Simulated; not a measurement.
# Si2Ag2Sr, PBE: a self-consistent calculation at fixed positions

Program: an electronic-structure code (development build), plane waves with its own PAW datasets. The cell is strained, with displaced atoms. It was generated, and needn't be a real material.

## Input

Lengths are in Å, energies in eV and positions fractional. Keys for the starting density, mixing and convergence are left out.

```yaml
crystal:
  lattice:
    - [-0.000474, 4.426368, -0.004141]
    - [4.410056, -0.000474, -0.00497]
    - [2.210736, 2.217901, -5.313376]
  atoms:
    - { symbol: Si, position: [0.393318, 0.386046, 0.22821] }
    - { symbol: Si, position: [0.613885, 0.579882, 0.78826] }
    - { symbol: Ag, position: [0.731657, 0.255383, 0.520353] }
    - { symbol: Ag, position: [0.26552, 0.734283, 0.50968] }
    - { symbol: Sr, position: [0.019741, 0.980918, 0.01331] }
kpoints:
  mp_grid: { grid: [5, 5, 4], shift: [0.5, 0.0, 0.5] }
magnetization:
  spin_polarized: false
scf:
  occupations: { method: fermi_dirac }
  lower_state_search: "off"
hamiltonian:
  pseudopotentials: { kind: paw }
  xc: pbe
basis:
  ecutwfc: 420
```

## Result

- Free energy: -19998.3566 eV per cell, -3999.6713 eV per atom (its zero depends on the PAW datasets)
- Energy extrapolated to zero smearing: -19998.3268 eV per cell
- Valence electrons: 56
- k-points at the start of the run: 50
- Spin: not polarised

Electrons near each atom are the smooth valence density's integral over a sphere (radii in Å: Si 1.40, Ag 1.40, Sr 1.40). The spheres may overlap, only waves up to 11 Å⁻¹ are summed, and the values aren't ionic charges.

| Atom | Electrons |
|---|---|
| Si 1 | 3.32 |
| Si 2 | 3.38 |
| Ag 3 | 18.16 |
| Ag 4 | 18.14 |
| Sr 5 | 8.06 |

Long-wave Fourier components of the smooth valence density, as its integral over the cell times exp(-iG·r), in electrons:

| h k l | d, Å | Re | Im |
|---|---|---|---|
| 0 0 1 | 5.309 | -24.3 | 2.43 |
| 1 0 1 | 4.088 | 5.15 | -1.25 |
| 1 0 0 | 4.083 | -0.15 | -0.74 |
| 0 1 1 | 4.076 | 6.31 | -0.12 |
| 0 1 0 | 4.069 | 0.87 | 0.33 |
| 1 -1 0 | 3.124 | -18.5 | -0.88 |
| 1 1 1 | 3.124 | -18.8 | 1.04 |
| 1 0 2 | 2.767 | 3.80 | -1.12 |
| 0 1 2 | 2.763 | 1.87 | 0.30 |
| 1 0 -1 | 2.762 | 8.16 | 0.20 |
| 0 1 -1 | 2.757 | 5.41 | 1.03 |
| 1 1 2 | 2.696 | 27.0 | -4.09 |
| 1 -1 -1 | 2.693 | 26.7 | 0.96 |
| 1 -1 1 | 2.692 | 26.9 | -4.05 |

This state isn't known to be the ground state.
